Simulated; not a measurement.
# Ga2P2S2, r2SCAN: a self-consistent calculation at fixed positions

Program: an electronic-structure code (development build), plane waves with its own PAW datasets. The cell is a known structure type with other elements put in, then strained and with its atoms displaced. It was generated, and needn't be a real material.

## Input

Lengths are in Å, energies in eV and positions fractional. Keys for the starting density, mixing and convergence are left out.

```yaml
crystal:
  lattice:
    - [3.621303, 0.033203, 0.001544]
    - [0.033203, 3.706221, 0.003899]
    - [0.003252, 0.008211, 7.660405]
  atoms:
    - { symbol: Ga, position: [0.24627, 0.253049, 0.203742] }
    - { symbol: Ga, position: [0.761567, 0.762538, 0.781743] }
    - { symbol: P, position: [0.258809, 0.766764, 0.491105] }
    - { symbol: P, position: [0.76356, 0.243981, 0.498425] }
    - { symbol: S, position: [0.750581, 0.751824, 0.134072] }
    - { symbol: S, position: [0.263331, 0.254101, 0.858351] }
kpoints:
  mp_grid: { grid: [5, 5, 3], shift: [0.0, 0.0, 0.0] }
magnetization:
  spin_polarized: false
scf:
  occupations: { method: methfessel_paxton, width: 0.1673 }
  lower_state_search: "off"
hamiltonian:
  pseudopotentials: { kind: paw }
  xc: r2scan
basis:
  ecutwfc: 500
```

## Result

- Free energy: -10909.2195 eV per cell, -1818.2032 eV per atom (its zero depends on the PAW datasets)
- Energy extrapolated to zero smearing: -10909.2193 eV per cell
- Valence electrons: 48
- k-points at the start of the run: 38
- Spin: not polarised

Electrons near each atom are the smooth valence density's integral over a sphere (radii in Å: Ga 1.40, P 1.39, S 1.32). The spheres may overlap, only waves up to 11 Å⁻¹ are summed, and the values aren't ionic charges.

| Atom | Electrons |
|---|---|
| Ga 1 | 11.79 |
| Ga 2 | 11.78 |
| P 3 | 4.29 |
| P 4 | 4.30 |
| S 5 | 5.28 |
| S 6 | 5.27 |

Long-wave Fourier components of the smooth valence density, as its integral over the cell times exp(-iG·r), in electrons:

| h k l | d, Å | Re | Im |
|---|---|---|---|
| 0 0 1 | 7.660 | 4.25 | 0.15 |
| 0 0 2 | 3.830 | -13.7 | -1.34 |
| 0 1 0 | 3.706 | 0.90 | -0.04 |
| 1 0 0 | 3.621 | 0.75 | -0.01 |
| 0 1 1 | 3.339 | -13.8 | 0.09 |
| 0 1 -1 | 3.333 | 13.3 | -1.53 |
| 1 0 1 | 3.275 | -13.8 | -0.47 |
| 1 0 -1 | 3.272 | 13.7 | -0.98 |
| 0 1 2 | 2.666 | -4.14 | -0.23 |
| 0 1 -2 | 2.660 | 3.57 | -0.81 |
| 1 0 2 | 2.632 | -4.37 | -0.56 |
| 1 0 -2 | 2.630 | 3.05 | -0.45 |
| 1 1 0 | 2.614 | -18.2 | 1.22 |
| 1 -1 0 | 2.567 | 18.0 | 0.39 |

This state isn't known to be the ground state.
